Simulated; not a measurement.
# Bi8Pb4Hg2S18Tl, a composed functional: a self-consistent calculation at fixed positions

Program: an electronic-structure code (development build), plane waves with its own PAW datasets. The cell is a crystal's, with a point defect. It was generated, and needn't be a real material.

## Input

Lengths are in Å, energies in eV and positions fractional. Keys for the starting density, mixing and convergence are left out.

```yaml
crystal:
  lattice:
    - [0.090828, 8.20338, 0.050942]
    - [6.69787, -1.976367, 0.037473]
    - [2.584852, 4.036306, -15.013134]
  atoms:
    - { symbol: Bi, position: [0.430301, 0.480047, 0.878697] }
    - { symbol: Bi, position: [0.931106, 0.487935, 0.878869] }
    - { symbol: Bi, position: [0.067633, 0.492278, 0.118541] }
    - { symbol: Bi, position: [0.557383, 0.508238, 0.121694] }
    - { symbol: Bi, position: [0.384549, 0.680341, 0.563611] }
    - { symbol: Bi, position: [0.89565, 0.6835, 0.568273] }
    - { symbol: Bi, position: [0.104217, 0.298728, 0.437004] }
    - { symbol: Bi, position: [0.609186, 0.317199, 0.435669] }
    - { symbol: Pb, position: [0.16218, 0.079973, 0.686161] }
    - { symbol: Pb, position: [0.691671, 0.093026, 0.685835] }
    - { symbol: Pb, position: [0.323557, 0.923678, 0.313371] }
    - { symbol: Pb, position: [0.822272, 0.917089, 0.316684] }
    - { symbol: Hg, position: [0.009575, 0.006424, 0.997637] }
    - { symbol: Hg, position: [0.50374, 0.983842, 0.003229] }
    - { symbol: S, position: [0.285607, 0.273, 0.044307] }
    - { symbol: S, position: [0.804355, 0.280139, 0.032689] }
    - { symbol: S, position: [0.202743, 0.720697, 0.965774] }
    - { symbol: S, position: [0.697358, 0.721047, 0.970102] }
    - { symbol: S, position: [0.126989, 0.217322, 0.846528] }
    - { symbol: S, position: [0.631363, 0.226537, 0.839659] }
    - { symbol: S, position: [0.3669, 0.776194, 0.150932] }
    - { symbol: S, position: [0.880333, 0.785302, 0.153152] }
    - { symbol: S, position: [0.245246, 0.00156, 0.507628] }
    - { symbol: S, position: [0.744655, 0.992652, 0.500488] }
    - { symbol: S, position: [0.047115, 0.415101, 0.615192] }
    - { symbol: S, position: [0.554329, 0.416925, 0.615571] }
    - { symbol: S, position: [0.470972, 0.603376, 0.375026] }
    - { symbol: S, position: [0.958317, 0.580314, 0.381673] }
    - { symbol: S, position: [0.342526, 0.815648, 0.726967] }
    - { symbol: S, position: [0.834197, 0.823461, 0.726461] }
    - { symbol: S, position: [0.157283, 0.191022, 0.275104] }
    - { symbol: S, position: [0.666115, 0.179471, 0.276718] }
    - { symbol: Tl, position: [0.000125, 0.608965, 0.704793] }
kpoints:
  mp_grid: { grid: [3, 3, 2], shift: [0.5, 0.5, 0.0] }
magnetization:
  spin_polarized: false
scf:
  occupations: { method: fermi_dirac }
  lower_state_search: "off"
hamiltonian:
  pseudopotentials: { kind: paw }
  xc: { exchange: { slater: 0.84, rpw86: 0.16 }, correlation: lda }
total_charge: 1
basis:
  ecutwfc: 420
```

## Result

- Free energy: -198303.0933 eV per cell, -6009.1846 eV per atom (its zero depends on the PAW datasets)
- Energy extrapolated to zero smearing: -198302.9972 eV per cell
- Valence electrons: 336
- k-points at the start of the run: 10
- Spin: not polarised

Electrons near each atom are the smooth valence density's integral over a sphere (radii in Å: Bi 1.40, Pb 1.40, Hg 1.40, S 1.32, Tl 1.40). The spheres may overlap, only waves up to 11 Å⁻¹ are summed, and the values aren't ionic charges.

| Atom | Electrons |
|---|---|
| Bi 1 | 12.60 |
| Bi 2 | 12.78 |
| Bi 3 | 12.64 |
| Bi 4 | 12.64 |
| Bi 5 | 12.66 |
| Bi 6 | 12.80 |
| Bi 7 | 12.66 |
| Bi 8 | 12.63 |
| Pb 9 | 11.99 |
| Pb 10 | 12.00 |
| Pb 11 | 11.92 |
| Pb 12 | 11.96 |
| Hg 13 | 18.52 |
| Hg 14 | 18.50 |
| S 15 | 5.20 |
| S 16 | 5.23 |
| S 17 | 5.20 |
| S 18 | 5.23 |
| S 19 | 5.24 |
| S 20 | 5.23 |
| S 21 | 5.25 |
| S 22 | 5.17 |
| S 23 | 5.22 |
| S 24 | 5.19 |
| S 25 | 5.75 |
| S 26 | 5.19 |
| S 27 | 5.16 |
| S 28 | 5.16 |
| S 29 | 5.18 |
| S 30 | 5.51 |
| S 31 | 5.21 |
| S 32 | 5.22 |
| Tl 33 | 12.11 |

Long-wave Fourier components of the smooth valence density, as its integral over the cell times exp(-iG·r), in electrons:

| h k l | d, Å | Re | Im |
|---|---|---|---|
| 0 0 1 | 15.056 | 6.61 | 12.2 |
| 1 0 1 | 7.699 | -5.48 | 11.5 |
| 1 0 0 | 7.566 | 14.7 | -0.30 |
| 0 0 2 | 7.528 | 35.5 | -7.72 |
| 0 1 0 | 6.634 | -0.41 | 4.60 |
| 0 1 1 | 6.462 | 2.26 | -10.6 |
| 1 0 2 | 6.313 | -10.9 | -8.48 |
| 1 0 -1 | 6.098 | -2.58 | -15.5 |
| 1 -1 0 | 5.964 | -6.16 | -1.91 |
| 0 1 -1 | 5.742 | 3.75 | 7.12 |
| 1 -1 1 | 5.707 | 9.96 | -3.34 |
| 0 1 2 | 5.424 | 21.9 | 1.41 |
| 1 -1 -1 | 5.396 | -5.36 | 12.9 |
| 0 0 3 | 5.019 | 42.6 | -7.67 |

This state isn't known to be the ground state.
